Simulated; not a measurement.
# Ru4B6, PBE: a self-consistent calculation at fixed positions

Program: an electronic-structure code (development build), plane waves with its own PAW datasets. The cell matches entry 1510952 of the Crystallography Open Database, at 1.041 times its volume per atom.

## Input

Lengths are in Å, energies in eV and positions fractional. Keys for the starting density, mixing and convergence are left out.

```yaml
crystal:
  lattice:
    - [1.472188, 2.549903, 0.0]
    - [-1.472188, 2.549903, 0.0]
    - [0.0, 0.0, 12.985718]
  atoms:
    - { symbol: Ru, position: [0.3333, 0.3334, 0.13985] }
    - { symbol: Ru, position: [0.6666, 0.6667, 0.63985] }
    - { symbol: Ru, position: [0.3333, 0.3334, 0.36015] }
    - { symbol: Ru, position: [0.6667, 0.6667, 0.86015] }
    - { symbol: B, position: [0.3333, 0.3334, 0.9722] }
    - { symbol: B, position: [0.6666, 0.6667, 0.4722] }
    - { symbol: B, position: [0.3333, 0.3334, 0.5278] }
    - { symbol: B, position: [0.6667, 0.6667, 0.0278] }
    - { symbol: B, position: [0.3333, 0.3334, 0.75] }
    - { symbol: B, position: [0.6666, 0.6667, 0.25] }
kpoints:
  mp_grid: { grid: [7, 7, 2], shift: [0.0, 0.0, 0.5] }
magnetization:
  spin_polarized: false
scf:
  occupations: { method: fermi_dirac }
  lower_state_search: "off"
hamiltonian:
  pseudopotentials: { kind: paw }
  xc: pbe
basis:
  ecutwfc: 420
```

## Result

- Free energy: -24453.4106 eV per cell, -2445.3411 eV per atom (its zero depends on the PAW datasets)
- Energy extrapolated to zero smearing: -24453.3486 eV per cell
- Valence electrons: 82
- k-points at the start of the run: 49
- Spin: not polarised

Electrons near each atom are the smooth valence density's integral over a sphere (radii in Å: Ru 1.40, B 1.15). The spheres may overlap, only waves up to 11 Å⁻¹ are summed, and the values aren't ionic charges.

| Atom | Electrons |
|---|---|
| Ru 1 | 15.59 |
| Ru 2 | 15.59 |
| Ru 3 | 15.59 |
| Ru 4 | 15.59 |
| B 5 | 3.28 |
| B 6 | 3.28 |
| B 7 | 3.28 |
| B 8 | 3.28 |
| B 9 | 3.03 |
| B 10 | 3.03 |

Long-wave Fourier components of the smooth valence density, as its integral over the cell times exp(-iG·r), in electrons:

| h k l | d, Å | Re | Im |
|---|---|---|---|
| 0 0 2 | 6.493 | -6.10 | 0.00 |
| 0 0 4 | 3.246 | -30.6 | 0.00 |
| 0 1 0 | 2.550 | -19.3 | 0.01 |
| 1 0 0 | 2.550 | -19.3 | 0.00 |
| 1 1 0 | 2.550 | -19.3 | 0.00 |
| 0 1 1 | 2.502 | -18.9 | 0.01 |
| 0 1 -1 | 2.502 | 18.9 | -0.01 |
| 1 0 1 | 2.502 | -18.9 | 0.00 |
| 1 0 -1 | 2.502 | 18.9 | 0.00 |
| 1 1 1 | 2.502 | 18.9 | 0.00 |
| 1 1 -1 | 2.502 | -18.9 | 0.01 |
| 0 1 2 | 2.373 | 1.93 | 0.00 |
| 0 1 -2 | 2.373 | 1.93 | 0.00 |
| 1 0 2 | 2.373 | 1.92 | 0.00 |

This state isn't known to be the ground state.
